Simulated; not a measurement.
# Be2Cr4O8, a composed functional: a self-consistent calculation at fixed positions

Program: an electronic-structure code (development build), plane waves with its own PAW datasets. The cell is disordered. It was generated, and needn't be a real material.

## Input

Lengths are in Å, energies in eV and positions fractional. Keys for the starting density, mixing and convergence are left out.

```yaml
crystal:
  lattice:
    - [5.142617, -0.170878, 1.367012]
    - [0.214821, 5.772178, 0.00156]
    - [-0.128673, 1.261551, 4.975516]
  atoms:
    - { symbol: Be, position: [0.821268, 0.696315, 0.54938] }
    - { symbol: Be, position: [0.301831, 0.17751, 0.910033] }
    - { symbol: Cr, position: [0.939616, 0.505557, 0.997685] }
    - { symbol: Cr, position: [0.794118, 0.197849, 0.524932] }
    - { symbol: Cr, position: [0.32338, 0.152463, 0.398689] }
    - { symbol: Cr, position: [0.690881, 0.929176, 0.067237] }
    - { symbol: O, position: [0.035476, 0.955117, 0.252008] }
    - { symbol: O, position: [0.350949, 0.506311, 0.068761] }
    - { symbol: O, position: [0.106092, 0.493474, 0.424077] }
    - { symbol: O, position: [0.339351, 0.491651, 0.629728] }
    - { symbol: O, position: [0.28844, 0.755301, 0.219578] }
    - { symbol: O, position: [0.600304, 0.423301, 0.817441] }
    - { symbol: O, position: [0.556208, 0.50875, 0.30431] }
    - { symbol: O, position: [0.175772, 0.76548, 0.610652] }
kpoints:
  mp_grid: { grid: [4, 3, 4], shift: [0.0, 0.5, 0.0] }
magnetization:
  spin_polarized: false
scf:
  occupations: { method: fermi_dirac }
  lower_state_search: "off"
hamiltonian:
  pseudopotentials: { kind: paw }
  xc: { exchange: slater, correlation: none }
basis:
  ecutwfc: 420
```

## Result

- Free energy: -17523.6246 eV per cell, -1251.6875 eV per atom (its zero depends on the PAW datasets)
- Energy extrapolated to zero smearing: -17523.3606 eV per cell
- Valence electrons: 108
- k-points at the start of the run: 26
- Spin: not polarised

Electrons near each atom are the smooth valence density's integral over a sphere (radii in Å: Be 1.31, Cr 1.40, O 0.95). The spheres may overlap, only waves up to 11 Å⁻¹ are summed, and the values aren't ionic charges.

| Atom | Electrons |
|---|---|
| Be 1 | 1.80 |
| Be 2 | 1.71 |
| Cr 3 | 13.00 |
| Cr 4 | 13.05 |
| Cr 5 | 13.12 |
| Cr 6 | 12.95 |
| O 7 | 5.47 |
| O 8 | 5.42 |
| O 9 | 5.49 |
| O 10 | 5.40 |
| O 11 | 5.40 |
| O 12 | 5.47 |
| O 13 | 5.44 |
| O 14 | 5.40 |

Long-wave Fourier components of the smooth valence density, as its integral over the cell times exp(-iG·r), in electrons:

| h k l | d, Å | Re | Im |
|---|---|---|---|
| 0 1 0 | 5.593 | -10.5 | -5.91 |
| 1 0 0 | 5.190 | 0.01 | -1.96 |
| 0 0 1 | 4.853 | -4.91 | -16.7 |
| 0 1 1 | 4.226 | -3.22 | 6.85 |
| 1 0 1 | 4.019 | -6.72 | 15.5 |
| 1 -1 0 | 3.907 | -7.69 | 3.17 |
| 1 1 0 | 3.710 | 5.58 | 11.4 |
| 1 1 1 | 3.557 | -17.4 | 6.48 |
| 0 1 -1 | 3.282 | -10.0 | 25.3 |
| 1 0 -1 | 3.207 | 6.83 | 12.4 |
| 1 -1 -1 | 3.054 | -0.42 | 11.1 |
| 1 -1 1 | 3.033 | 2.14 | -0.58 |
| 0 2 0 | 2.796 | 17.7 | -1.32 |
| 0 2 1 | 2.737 | 19.2 | 11.4 |

This state isn't known to be the ground state.
